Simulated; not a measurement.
# W9Al18, r2SCAN: a self-consistent calculation at fixed positions

Program: an electronic-structure code (development build), plane waves with its own PAW datasets. The cell is a slab in vacuum. It was generated, and needn't be a real material.

## Input

Lengths are in Å, energies in eV and positions fractional. Keys for the starting density, mixing and convergence are left out.

```yaml
crystal:
  lattice:
    - [8.178438, 0.0, 0.0]
    - [-4.042017, 7.189417, 0.0]
    - [0.0, 0.0, 14.111335]
  atoms:
    - { symbol: W, position: [0.28555, 0.73569, 0.073985] }
    - { symbol: W, position: [0.839398, 0.175598, 0.230838] }
    - { symbol: W, position: [0.393611, 0.63764, 0.39402] }
    - { symbol: W, position: [0.210677, 0.294466, 0.108495] }
    - { symbol: W, position: [0.776798, 0.758084, 0.26982] }
    - { symbol: W, position: [0.314168, 0.170359, 0.423192] }
    - { symbol: W, position: [0.849784, 0.658074, 0.065433] }
    - { symbol: W, position: [0.396663, 0.083962, 0.213992] }
    - { symbol: W, position: [0.945162, 0.537643, 0.372705] }
    - { symbol: Al, position: [0.934914, 0.383885, 0.080197] }
    - { symbol: Al, position: [0.507639, 0.83995, 0.244043] }
    - { symbol: Al, position: [0.052829, 0.273637, 0.404811] }
    - { symbol: Al, position: [0.534321, 0.619212, 0.101755] }
    - { symbol: Al, position: [0.110461, 0.097232, 0.26876] }
    - { symbol: Al, position: [0.644964, 0.518244, 0.429454] }
    - { symbol: Al, position: [0.528065, 0.323505, 0.047898] }
    - { symbol: Al, position: [0.072, 0.757187, 0.217357] }
    - { symbol: Al, position: [0.639163, 0.220572, 0.376193] }
    - { symbol: Al, position: [0.619798, 0.053868, 0.081032] }
    - { symbol: Al, position: [0.163774, 0.503107, 0.249078] }
    - { symbol: Al, position: [0.726594, 0.955738, 0.400346] }
    - { symbol: Al, position: [0.880744, 0.972673, 0.107834] }
    - { symbol: Al, position: [0.423482, 0.405161, 0.257189] }
    - { symbol: Al, position: [0.992461, 0.865121, 0.426079] }
    - { symbol: Al, position: [0.166564, 0.962286, 0.053455] }
    - { symbol: Al, position: [0.747458, 0.432211, 0.212353] }
    - { symbol: Al, position: [0.29152, 0.873524, 0.372866] }
kpoints:
  mp_grid: { grid: [3, 3, 1], shift: [0.0, 0.0, 0.0] }
magnetization:
  spin_polarized: false
scf:
  occupations: { method: gaussian, width: 0.2509 }
  lower_state_search: "off"
hamiltonian:
  pseudopotentials: { kind: paw }
  xc: r2scan
basis:
  ecutwfc: 500
```

## Result

- Free energy: -103285.2563 eV per cell, -3825.3799 eV per atom (its zero depends on the PAW datasets)
- Energy extrapolated to zero smearing: -103284.9359 eV per cell
- Valence electrons: 180
- k-points at the start of the run: 5
- Spin: not polarised

Electrons near each atom are the smooth valence density's integral over a sphere (radii in Å: W 1.40, Al 1.40). The spheres may overlap, only waves up to 11 Å⁻¹ are summed, and the values aren't ionic charges.

| Atom | Electrons |
|---|---|
| W 1 | 12.24 |
| W 2 | 12.59 |
| W 3 | 12.37 |
| W 4 | 12.45 |
| W 5 | 12.51 |
| W 6 | 12.46 |
| W 7 | 12.52 |
| W 8 | 12.52 |
| W 9 | 12.52 |
| Al 10 | 2.29 |
| Al 11 | 2.57 |
| Al 12 | 2.19 |
| Al 13 | 2.44 |
| Al 14 | 2.70 |
| Al 15 | 2.27 |
| Al 16 | 2.17 |
| Al 17 | 2.64 |
| Al 18 | 2.42 |
| Al 19 | 2.29 |
| Al 20 | 2.50 |
| Al 21 | 2.26 |
| Al 22 | 2.53 |
| Al 23 | 2.51 |
| Al 24 | 2.33 |
| Al 25 | 2.42 |
| Al 26 | 2.62 |
| Al 27 | 2.62 |

Long-wave Fourier components of the smooth valence density, as its integral over the cell times exp(-iG·r), in electrons:

| h k l | d, Å | Re | Im |
|---|---|---|---|
| 0 0 1 | 14.111 | 7.92 | -119 |
| 0 1 0 | 7.189 | -6.26 | 6.02 |
| 1 0 0 | 7.129 | 3.57 | -11.0 |
| 1 -1 0 | 7.089 | 3.48 | -9.98 |
| 0 0 2 | 7.056 | -9.33 | -1.84 |
| 0 1 1 | 6.406 | 1.96 | 5.06 |
| 0 1 -1 | 6.406 | 1.55 | 6.42 |
| 1 0 1 | 6.363 | 6.15 | -2.32 |
| 1 0 -1 | 6.363 | 7.39 | 3.25 |
| 1 -1 1 | 6.335 | -5.11 | -1.60 |
| 1 -1 -1 | 6.335 | 0.86 | 0.46 |
| 0 1 2 | 5.036 | -19.0 | 1.08 |
| 0 1 -2 | 5.036 | -10.1 | 17.6 |
| 1 0 2 | 5.015 | -4.33 | -23.1 |

This state isn't known to be the ground state.
